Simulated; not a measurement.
# Ba3Au6, PBE: a self-consistent calculation at fixed positions

Program: an electronic-structure code (development build), plane waves with its own PAW datasets. The cell is a slab in vacuum. It was generated, and needn't be a real material.

## Input

Lengths are in Å, energies in eV and positions fractional. Keys for the starting density, mixing and convergence are left out.

```yaml
crystal:
  lattice:
    - [4.869063, 0.0, 0.0]
    - [-0.010905, 4.077926, 0.0]
    - [0.0, 0.0, 21.547612]
  atoms:
    - { symbol: Ba, position: [0.765755, 0.00782, 0.096495] }
    - { symbol: Ba, position: [0.282558, 0.027703, 0.289062] }
    - { symbol: Ba, position: [0.828149, 0.030597, 0.483229] }
    - { symbol: Au, position: [0.276135, 0.507408, 0.158952] }
    - { symbol: Au, position: [0.799314, 0.519906, 0.352636] }
    - { symbol: Au, position: [0.329557, 0.545406, 0.547817] }
    - { symbol: Au, position: [0.256467, 0.502075, 0.032544] }
    - { symbol: Au, position: [0.773959, 0.510525, 0.228105] }
    - { symbol: Au, position: [0.301746, 0.518271, 0.414568] }
kpoints:
  mp_grid: { grid: [4, 5, 1], shift: [0.0, 0.0, 0.0] }
magnetization:
  spin_polarized: false
scf:
  occupations: { method: fermi_dirac }
  lower_state_search: "off"
hamiltonian:
  pseudopotentials: { kind: paw }
  xc: pbe
basis:
  ecutwfc: 420
```

## Result

- Free energy: -96749.7970 eV per cell, -10749.9774 eV per atom (its zero depends on the PAW datasets)
- Energy extrapolated to zero smearing: -96749.7483 eV per cell
- Valence electrons: 144
- k-points at the start of the run: 11
- Spin: not polarised

Electrons near each atom are the smooth valence density's integral over a sphere (radii in Å: Ba 1.40, Au 1.40). The spheres may overlap, only waves up to 11 Å⁻¹ are summed, and the values aren't ionic charges.

| Atom | Electrons |
|---|---|
| Ba 1 | 7.34 |
| Ba 2 | 7.37 |
| Ba 3 | 7.34 |
| Au 4 | 17.85 |
| Au 5 | 17.87 |
| Au 6 | 17.75 |
| Au 7 | 17.77 |
| Au 8 | 17.85 |
| Au 9 | 17.84 |

Long-wave Fourier components of the smooth valence density, as its integral over the cell times exp(-iG·r), in electrons:

| h k l | d, Å | Re | Im |
|---|---|---|---|
| 0 0 1 | 21.548 | -18.3 | -73.3 |
| 0 0 2 | 10.774 | 14.3 | -7.83 |
| 0 0 3 | 7.183 | -7.98 | -10.8 |
| 0 0 4 | 5.387 | 2.31 | -8.52 |
| 1 0 0 | 4.869 | -6.38 | -24.0 |
| 1 0 1 | 4.749 | 10.5 | -6.46 |
| 1 0 -1 | 4.749 | -0.85 | -0.56 |
| 1 0 2 | 4.437 | -24.8 | -26.3 |
| 1 0 -2 | 4.437 | 9.94 | -37.7 |
| 0 0 5 | 4.309 | 19.1 | 7.86 |
| 0 1 0 | 4.078 | -70.6 | 7.19 |
| 1 0 3 | 4.030 | -5.93 | 5.80 |
| 1 0 -3 | 4.030 | 18.1 | 9.45 |
| 0 1 1 | 4.007 | 9.65 | 30.7 |

This state isn't known to be the ground state.
